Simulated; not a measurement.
# ZnGa8Ru2, PBE: a self-consistent calculation at fixed positions

Program: an electronic-structure code (development build), plane waves with its own PAW datasets. The cell is disordered. It was generated, and needn't be a real material.

## Input

Lengths are in Å, energies in eV and positions fractional. Keys for the starting density, mixing and convergence are left out.

```yaml
crystal:
  lattice:
    - [5.093965, 0.329861, -0.318117]
    - [-1.345712, 5.44259, -1.359026]
    - [0.21215, 0.21277, 6.493922]
  atoms:
    - { symbol: Zn, position: [0.752798, 0.637556, 0.514964] }
    - { symbol: Ga, position: [0.929308, 0.645581, 0.919865] }
    - { symbol: Ga, position: [0.465509, 0.926788, 0.425155] }
    - { symbol: Ga, position: [0.991474, 0.902261, 0.291564] }
    - { symbol: Ga, position: [0.501281, 0.090212, 0.817911] }
    - { symbol: Ga, position: [0.365435, 0.643306, 0.749209] }
    - { symbol: Ga, position: [0.507704, 0.598314, 0.108901] }
    - { symbol: Ru, position: [0.716321, 0.23415, 0.20973] }
    - { symbol: Ru, position: [0.246826, 0.360291, 0.370157] }
    - { symbol: Ga, position: [0.859803, 0.261929, 0.615463] }
    - { symbol: Ga, position: [0.112348, 0.272063, 0.956077] }
kpoints:
  mp_grid: { grid: [4, 3, 3], shift: [0.5, 0.0, 0.0] }
magnetization:
  spin_polarized: false
scf:
  occupations: { method: fermi_dirac }
  lower_state_search: "off"
hamiltonian:
  pseudopotentials: { kind: paw }
  xc: pbe
basis:
  ecutwfc: 420
```

## Result

- Free energy: -45338.1435 eV per cell, -4121.6494 eV per atom (its zero depends on the PAW datasets)
- Energy extrapolated to zero smearing: -45338.0306 eV per cell
- Valence electrons: 148
- k-points at the start of the run: 18
- Spin: not polarised

Electrons near each atom are the smooth valence density's integral over a sphere (radii in Å: Zn 1.40, Ga 1.40, Ru 1.40). The spheres may overlap, only waves up to 11 Å⁻¹ are summed, and the values aren't ionic charges.

| Atom | Electrons |
|---|---|
| Zn 1 | 11.45 |
| Ga 2 | 12.18 |
| Ga 3 | 12.23 |
| Ga 4 | 12.15 |
| Ga 5 | 12.22 |
| Ga 6 | 12.20 |
| Ga 7 | 12.28 |
| Ru 8 | 15.12 |
| Ru 9 | 15.06 |
| Ga 10 | 12.28 |
| Ga 11 | 12.23 |

Long-wave Fourier components of the smooth valence density, as its integral over the cell times exp(-iG·r), in electrons:

| h k l | d, Å | Re | Im |
|---|---|---|---|
| 0 0 1 | 6.340 | -3.79 | -8.02 |
| 0 1 0 | 5.559 | -10.9 | -8.65 |
| 1 0 0 | 5.041 | -6.12 | 6.69 |
| 0 1 -1 | 4.725 | -2.97 | 3.58 |
| 1 -1 0 | 4.088 | -3.91 | 12.1 |
| 1 0 -1 | 4.073 | 0.30 | -2.83 |
| 1 0 1 | 3.830 | 7.44 | -6.64 |
| 0 1 1 | 3.788 | -12.1 | -7.82 |
| 1 -1 1 | 3.623 | 0.97 | -20.9 |
| 1 1 0 | 3.459 | -4.85 | -5.81 |
| 1 1 -1 | 3.295 | -4.90 | 18.1 |
| 1 -1 -1 | 3.276 | 5.71 | 14.9 |
| 0 0 2 | 3.170 | -3.14 | 17.1 |
| 0 1 -2 | 3.057 | -9.21 | -7.75 |

This state isn't known to be the ground state.
